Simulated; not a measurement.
# As2Ge2, PBE: a self-consistent calculation at fixed positions

Program: an electronic-structure code (development build), plane waves with its own PAW datasets. The cell is strained, with displaced atoms. It was generated, and needn't be a real material.

## Input

Lengths are in Å, energies in eV and positions fractional. Keys for the starting density, mixing and convergence are left out.

```yaml
crystal:
  lattice:
    - [-1.877037, 1.879864, 2.950472]
    - [3.753748, -0.000731, 0.000258]
    - [1.875575, 5.635998, -2.949115]
  atoms:
    - { symbol: As, position: [0.109044, 0.418998, 0.271732] }
    - { symbol: As, position: [0.63852, 0.387098, 0.802882] }
    - { symbol: Ge, position: [0.008597, 0.998354, 0.983979] }
    - { symbol: Ge, position: [0.490636, 0.005567, 0.500397] }
kpoints:
  mp_grid: { grid: [5, 6, 3], shift: [0.5, 0.5, 0.0] }
magnetization:
  spin_polarized: false
scf:
  occupations: { method: fermi_dirac }
  lower_state_search: "off"
hamiltonian:
  pseudopotentials: { kind: paw }
  xc: pbe
basis:
  ecutwfc: 420
```

## Result

- Free energy: -18301.8815 eV per cell, -4575.4704 eV per atom (its zero depends on the PAW datasets)
- Energy extrapolated to zero smearing: -18301.8632 eV per cell
- Valence electrons: 58
- k-points at the start of the run: 45
- Spin: not polarised

Electrons near each atom are the smooth valence density's integral over a sphere (radii in Å: As 1.40, Ge 1.40). The spheres may overlap, only waves up to 11 Å⁻¹ are summed, and the values aren't ionic charges.

| Atom | Electrons |
|---|---|
| As 1 | 14.01 |
| As 2 | 14.11 |
| Ge 3 | 12.97 |
| Ge 4 | 12.75 |

Long-wave Fourier components of the smooth valence density, as its integral over the cell times exp(-iG·r), in electrons:

| h k l | d, Å | Re | Im |
|---|---|---|---|
| 0 0 1 | 6.338 | 2.49 | 0.66 |
| 1 0 0 | 3.486 | 1.44 | 0.28 |
| 1 -1 0 | 3.231 | -3.92 | -2.33 |
| 0 1 1 | 3.230 | 0.01 | 1.49 |
| 1 0 1 | 3.170 | 2.49 | -9.80 |
| 0 0 2 | 3.169 | 1.44 | 11.1 |
| 0 1 0 | 3.167 | 2.87 | -12.1 |
| 1 -1 -1 | 3.167 | 0.75 | -9.08 |
| 1 0 -1 | 2.950 | 29.2 | 16.2 |
| 1 -1 1 | 2.656 | 35.5 | 0.24 |
| 0 1 2 | 2.655 | 35.8 | 4.09 |
| 0 1 -1 | 2.554 | -2.35 | -3.13 |
| 1 -1 -2 | 2.554 | -0.29 | -3.18 |
| 1 0 2 | 2.451 | -4.72 | -0.80 |

This state isn't known to be the ground state.
